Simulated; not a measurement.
# Zn2Ag2, r2SCAN: a self-consistent calculation at fixed positions

Program: an electronic-structure code (development build), plane waves with its own PAW datasets. The cell is a known structure type with other elements put in, at an estimated volume. It was generated, and needn't be a real material.

## Input

Lengths are in Å, energies in eV and positions fractional. Keys for the starting density, mixing and convergence are left out.

```yaml
crystal:
  lattice:
    - [2.963783, 0.0, 0.0]
    - [-1.481891, 2.566724, 0.0]
    - [-1.481891, 0.855575, 8.926201]
  atoms:
    - { symbol: Zn, position: [0.37457, 0.62543, 0.12371] }
    - { symbol: Zn, position: [0.62543, 0.37457, 0.87629] }
    - { symbol: Ag, position: [0.8782, 0.1218, 0.6346] }
    - { symbol: Ag, position: [0.1218, 0.8782, 0.3654] }
kpoints:
  mp_grid: { grid: [7, 7, 2], shift: [0.5, 0.5, 0.0] }
magnetization:
  spin_polarized: false
scf:
  occupations: { method: fermi_dirac }
  lower_state_search: "off"
hamiltonian:
  pseudopotentials: { kind: paw }
  xc: r2scan
basis:
  ecutwfc: 500
```

## Result

- Free energy: -21859.1270 eV per cell, -5464.7818 eV per atom (its zero depends on the PAW datasets)
- Energy extrapolated to zero smearing: -21859.1122 eV per cell
- Valence electrons: 62
- k-points at the start of the run: 32
- Spin: not polarised

Electrons near each atom are the smooth valence density's integral over a sphere (radii in Å: Zn 1.40, Ag 1.40). The spheres may overlap, only waves up to 11 Å⁻¹ are summed, and the values aren't ionic charges.

| Atom | Electrons |
|---|---|
| Zn 1 | 11.13 |
| Zn 2 | 11.13 |
| Ag 3 | 18.08 |
| Ag 4 | 18.08 |

Long-wave Fourier components of the smooth valence density, as its integral over the cell times exp(-iG·r), in electrons:

| h k l | d, Å | Re | Im |
|---|---|---|---|
| 0 0 1 | 8.926 | -7.65 | 0.00 |
| 0 0 2 | 4.463 | -3.43 | 0.00 |
| 0 0 3 | 2.975 | 9.13 | 0.00 |
| 1 0 0 | 2.555 | 5.15 | 0.00 |
| 1 -1 -1 | 2.555 | 5.16 | 0.00 |
| 0 1 0 | 2.555 | 5.15 | 0.00 |
| 1 0 -1 | 2.521 | 0.80 | 0.00 |
| 1 -1 0 | 2.521 | 0.80 | 0.00 |
| 0 1 1 | 2.521 | 0.80 | 0.00 |
| 1 0 1 | 2.397 | -35.3 | 0.00 |
| 1 -1 -2 | 2.397 | -35.3 | 0.00 |
| 0 1 -1 | 2.397 | -35.3 | 0.00 |
| 1 0 -2 | 2.315 | -5.55 | 0.00 |
| 0 1 2 | 2.315 | -5.55 | 0.00 |

This state isn't known to be the ground state.
